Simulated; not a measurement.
# Ca2Mo2O8, PBE: a self-consistent calculation at fixed positions

Program: an electronic-structure code (development build), plane waves with its own PAW datasets. The cell is a slab in vacuum. It was generated, and needn't be a real material.

## Input

Lengths are in Å, energies in eV and positions fractional. Keys for the starting density, mixing and convergence are left out.

```yaml
crystal:
  lattice:
    - [7.643496, 0.0, 0.0]
    - [0.134264, -6.581105, 0.0]
    - [0.0, 0.0, 17.10427542]
  atoms:
    - { symbol: Ca, position: [0.944461, 0.703469, 0.43182672] }
    - { symbol: Ca, position: [0.202973, 0.209945, 0.43379122] }
    - { symbol: Mo, position: [0.451011, 0.718038, 0.42688187] }
    - { symbol: Mo, position: [0.692155, 0.206887, 0.43540006] }
    - { symbol: O, position: [0.139978, 0.328515, 0.56664623] }
    - { symbol: O, position: [0.151, 0.908001, 0.51357331] }
    - { symbol: O, position: [0.248976, 0.558624, 0.42221454] }
    - { symbol: O, position: [0.743906, 0.971789, 0.47502893] }
    - { symbol: O, position: [0.503252, 0.298547, 0.48119557] }
    - { symbol: O, position: [0.506997, 0.725056, 0.53683256] }
    - { symbol: O, position: [0.883735, 0.370257, 0.44633919] }
    - { symbol: O, position: [0.892866, 0.650257, 0.57778546] }
kpoints:
  mp_grid: { grid: [3, 3, 1], shift: [0.0, 0.0, 0.0] }
magnetization:
  spin_polarized: false
scf:
  occupations: { method: fermi_dirac }
hamiltonian:
  pseudopotentials: { kind: paw }
  xc: pbe
basis:
  ecutwfc: 420
efield:
  axis: 3
  dipole_correction: true
  amplitude: 0.085
```

## Result

- Free energy: -18070.7724 eV per cell, -1505.8977 eV per atom (its zero depends on the PAW datasets)
- Energy extrapolated to zero smearing: -18070.5081 eV per cell
- Valence electrons: 96
- k-points at the start of the run: 5
- Spin: not polarised

Electrons near each atom are the smooth valence density's integral over a sphere (radii in Å: Ca 1.40, Mo 1.40, O 0.95). The spheres may overlap, only waves up to 11 Å⁻¹ are summed, and the values aren't ionic charges.

| Atom | Electrons |
|---|---|
| Ca 1 | 8.43 |
| Ca 2 | 8.41 |
| Mo 3 | 12.57 |
| Mo 4 | 13.85 |
| O 5 | 5.15 |
| O 6 | 5.28 |
| O 7 | 5.61 |
| O 8 | 5.69 |
| O 9 | 5.66 |
| O 10 | 5.35 |
| O 11 | 5.65 |
| O 12 | 5.12 |

Long-wave Fourier components of the smooth valence density, as its integral over the cell times exp(-iG·r), in electrons:

| h k l | d, Å | Re | Im |
|---|---|---|---|
| 0 0 1 | 17.104 | -87.6 | -18.3 |
| 0 0 2 | 8.552 | 65.4 | 31.3 |
| 1 0 0 | 7.642 | -1.38 | 1.04 |
| 1 0 1 | 6.977 | 2.30 | 3.36 |
| 1 0 -1 | 6.977 | 0.67 | -5.73 |
| 0 1 0 | 6.581 | -7.00 | 1.89 |
| 0 1 1 | 6.142 | 3.58 | -0.73 |
| 0 1 -1 | 6.142 | 7.44 | -1.99 |
| 0 0 3 | 5.701 | -36.6 | -36.2 |
| 1 0 2 | 5.698 | -3.78 | -5.72 |
| 1 0 -2 | 5.698 | -0.08 | 8.97 |
| 0 1 2 | 5.216 | 2.39 | -1.07 |
| 0 1 -2 | 5.216 | -5.37 | 1.11 |
| 1 1 0 | 5.038 | 0.48 | 2.31 |

This state isn't known to be the ground state.
